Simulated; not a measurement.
# Se4Rh4, revPBE with spin-orbit coupling: a self-consistent calculation at fixed positions

Program: an electronic-structure code (development build), plane waves with its own PAW datasets. The cell is strained, with displaced atoms. It was generated, and needn't be a real material.

## Input

Lengths are in Å, energies in eV and positions fractional. Keys for the starting density, mixing and convergence are left out.

```yaml
crystal:
  lattice:
    - [5.445882, 3.153203, 0.033176]
    - [-1.796721, 3.121035, 0.003319]
    - [0.022618, 0.018865, 5.466102]
  atoms:
    - { symbol: Se, position: [0.154422, 0.495365, 0.251778] }
    - { symbol: Se, position: [0.676956, 0.990466, 0.266941] }
    - { symbol: Se, position: [0.339168, 0.978793, 0.739701] }
    - { symbol: Se, position: [0.848944, 0.471059, 0.725674] }
    - { symbol: Rh, position: [0.002642, 0.964575, 0.029288] }
    - { symbol: Rh, position: [0.497821, 0.510456, 0.97628] }
    - { symbol: Rh, position: [0.017844, 0.962771, 0.497017] }
    - { symbol: Rh, position: [0.498891, 0.505265, 0.521424] }
kpoints:
  mp_grid: { grid: [3, 5, 4], shift: [0.5, 0.5, 0.0] }
magnetization:
  noncollinear: true
  spin_orbit: true
scf:
  occupations: { method: fermi_dirac }
hamiltonian:
  pseudopotentials: { kind: paw_fr }
  xc: revpbe
basis:
  ecutwfc: 420
```

## Result

- Free energy: -47533.6087 eV per cell, -5941.7011 eV per atom (its zero depends on the PAW datasets)
- Energy extrapolated to zero smearing: -47533.5069 eV per cell
- Valence electrons: 132
- k-points at the start of the run: 31
- Spin: spinor wavefunctions, with every site's spin moment under 0.01 μB

Electrons near each atom are the smooth valence density's integral over a sphere (radii in Å: Se 1.40, Rh 1.40). The spheres may overlap, only waves up to 11 Å⁻¹ are summed, and the values aren't ionic charges.

| Atom | Electrons |
|---|---|
| Se 1 | 15.59 |
| Se 2 | 15.34 |
| Se 3 | 15.62 |
| Se 4 | 15.38 |
| Rh 5 | 16.66 |
| Rh 6 | 16.52 |
| Rh 7 | 16.85 |
| Rh 8 | 16.73 |

Long-wave Fourier components of the smooth valence density, as its integral over the cell times exp(-iG·r), in electrons:

| h k l | d, Å | Re | Im |
|---|---|---|---|
| 1 0 0 | 6.293 | 2.39 | -1.70 |
| 0 0 1 | 5.466 | -4.93 | 1.07 |
| 1 0 1 | 4.148 | 1.06 | -8.24 |
| 1 0 -1 | 4.105 | -1.64 | 6.57 |
| 0 1 0 | 3.601 | -0.53 | 6.58 |
| 2 0 0 | 3.146 | 25.0 | -1.04 |
| 1 1 0 | 3.129 | 22.6 | 1.22 |
| 1 -1 0 | 3.122 | 17.9 | -1.73 |
| 0 1 1 | 3.010 | 0.95 | -4.63 |
| 0 1 -1 | 3.005 | -1.38 | 5.28 |
| 2 0 1 | 2.739 | -34.9 | 3.92 |
| 0 0 2 | 2.733 | -1.71 | -4.95 |
| 1 1 1 | 2.724 | 36.9 | 4.86 |
| 1 -1 1 | 2.715 | 33.9 | -1.50 |

This state isn't known to be the ground state.
